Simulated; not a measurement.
# O2Na5CuI, a composed functional: a self-consistent calculation at fixed positions

Program: an electronic-structure code (development build), plane waves with its own PAW datasets. The cell is a known structure type with other elements put in, then strained and with its atoms displaced. It was generated, and needn't be a real material.

## Input

Lengths are in Å, energies in eV and positions fractional. Keys for the starting density, mixing and convergence are left out.

```yaml
crystal:
  lattice:
    - [4.783803, -0.093066, 0.052553]
    - [-0.093066, 4.98806, 0.138077]
    - [0.094617, 0.248597, 8.534183]
  atoms:
    - { symbol: O, position: [0.996652, 0.005729, 0.214117] }
    - { symbol: O, position: [0.996946, 0.010456, 0.779867] }
    - { symbol: Na, position: [0.510511, 0.002548, 0.260032] }
    - { symbol: Na, position: [0.002035, 0.508259, 0.264682] }
    - { symbol: Na, position: [0.491793, 0.993712, 0.734285] }
    - { symbol: Na, position: [0.997875, 0.492898, 0.73992] }
    - { symbol: Cu, position: [0.008117, 0.00416, 0.99789] }
    - { symbol: Na, position: [0.001624, 0.987657, 0.502093] }
    - { symbol: I, position: [0.506251, 0.496206, 0.495158] }
kpoints:
  mp_grid: { grid: [2, 2, 1], shift: [0, 0, 0] }
magnetization:
  spin_polarized: false
scf:
  occupations: { method: gaussian, width: 0.0196 }
hamiltonian:
  pseudopotentials: { kind: paw }
  xc:
    exchange: pbe
    correlation: pbe
    exx: [{ coeff: 0.377, omega: 0.456 }, { coeff: 0.092 }]
basis:
  ecutwfc: 420
```

## Result

The hybrid ran on the mesh above. Its free energy and density were then corrected to a 4×4×2 mesh, by adding the change that a PBE run showed between the two meshes.

- Free energy: -22713.4583 eV per cell, -2523.7176 eV per atom (its zero depends on the PAW datasets)
- Valence electrons: 93
- k-points at the start of the run: 4
- Spin: not polarised

Electrons near each atom are the smooth valence density's integral over a sphere (radii in Å: O 0.95, Na 1.40, Cu 1.40, I 1.40). The spheres may overlap, only waves up to 11 Å⁻¹ are summed, and the values aren't ionic charges.

| Atom | Electrons |
|---|---|
| O 1 | 5.63 |
| O 2 | 5.63 |
| Na 3 | 8.31 |
| Na 4 | 8.26 |
| Na 5 | 8.31 |
| Na 6 | 8.27 |
| Cu 7 | 18.95 |
| Na 8 | 8.31 |
| I 9 | 15.19 |

Long-wave Fourier components of the smooth valence density, as its integral over the cell times exp(-iG·r), in electrons:

| h k l | d, Å | Re | Im |
|---|---|---|---|
| 0 0 1 | 8.522 | -6.03 | -0.08 |
| 0 1 0 | 4.979 | 22.4 | -0.52 |
| 1 0 0 | 4.780 | 22.4 | -0.06 |
| 0 1 1 | 4.411 | 24.8 | -0.14 |
| 0 0 2 | 4.261 | -2.84 | 0.55 |
| 1 0 1 | 4.212 | 24.7 | -0.44 |
| 0 1 -1 | 4.196 | 23.4 | -1.53 |
| 1 0 -1 | 4.128 | 23.1 | -1.98 |
| 1 -1 0 | 3.518 | 15.9 | -0.80 |
| 1 1 0 | 3.383 | 15.5 | -1.21 |
| 0 1 2 | 3.333 | 1.94 | -1.54 |
| 1 -1 -1 | 3.278 | 1.74 | 1.06 |
| 1 -1 1 | 3.225 | 1.37 | 1.02 |
| 1 0 2 | 3.219 | 2.00 | -0.61 |

This state isn't known to be the ground state.
